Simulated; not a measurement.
# Cs2H2, PBE0: a self-consistent calculation at fixed positions

Program: an electronic-structure code (development build), plane waves with its own PAW datasets. The cell is a known structure type with other elements put in, then strained and with its atoms displaced. It was generated, and needn't be a real material.

## Input

Lengths are in Å, energies in eV and positions fractional. Keys for the starting density, mixing and convergence are left out.

```yaml
crystal:
  lattice:
    - [9.872202, -0.015016, -0.076116]
    - [-0.01021, 6.612026, -0.002896]
    - [-0.044138, -0.00247, 5.82421]
  atoms:
    - { symbol: Cs, position: [0.004545, 0.508404, 0.663532] }
    - { symbol: Cs, position: [0.493554, 0.006008, 0.276982] }
    - { symbol: H, position: [0.996038, 0.997311, 0.058587] }
    - { symbol: H, position: [0.507747, 0.491421, 0.942723] }
kpoints:
  mp_grid: { grid: [1, 2, 2], shift: [0, 0, 0] }
magnetization:
  spin_polarized: false
scf:
  occupations: { method: cold, width: 0.2136 }
hamiltonian:
  pseudopotentials: { kind: paw }
  xc: pbe0
basis:
  ecutwfc: 420
```

## Result

The hybrid ran on the mesh above. Its free energy and density were then corrected to a 2×3×3 mesh, by adding the change that a PBE run showed between the two meshes.

- Free energy: -11379.6129 eV per cell, -2844.9032 eV per atom (its zero depends on the PAW datasets)
- Valence electrons: 20
- k-points at the start of the run: 4
- Spin: not polarised

Electrons near each atom are the smooth valence density's integral over a sphere (radii in Å: Cs 1.40, H 0.66). The spheres may overlap, only waves up to 11 Å⁻¹ are summed, and the values aren't ionic charges.

| Atom | Electrons |
|---|---|
| Cs 1 | 6.66 |
| Cs 2 | 6.66 |
| H 3 | 0.52 |
| H 4 | 0.53 |

Long-wave Fourier components of the smooth valence density, as its integral over the cell times exp(-iG·r), in electrons:

| h k l | d, Å | Re | Im |
|---|---|---|---|
| 1 0 0 | 9.871 | 0.00 | -0.43 |
| 0 1 0 | 6.612 | 0.00 | 0.05 |
| 0 0 1 | 5.824 | -1.80 | -0.84 |
| 1 -1 0 | 5.501 | -9.52 | -0.75 |
| 1 1 0 | 5.486 | -9.50 | 0.54 |
| 1 0 -1 | 5.050 | -1.90 | -9.52 |
| 1 0 1 | 4.983 | -2.08 | 9.83 |
| 2 0 0 | 4.936 | 13.8 | 0.08 |
| 0 1 -1 | 4.372 | 2.15 | 10.0 |
| 0 1 1 | 4.368 | 1.38 | -10.3 |
| 1 -1 -1 | 4.015 | 5.40 | -0.57 |
| 1 1 -1 | 4.012 | 5.50 | -0.76 |
| 1 -1 1 | 3.984 | 4.90 | 0.61 |
| 1 1 1 | 3.975 | 4.78 | 0.47 |

This state isn't known to be the ground state.
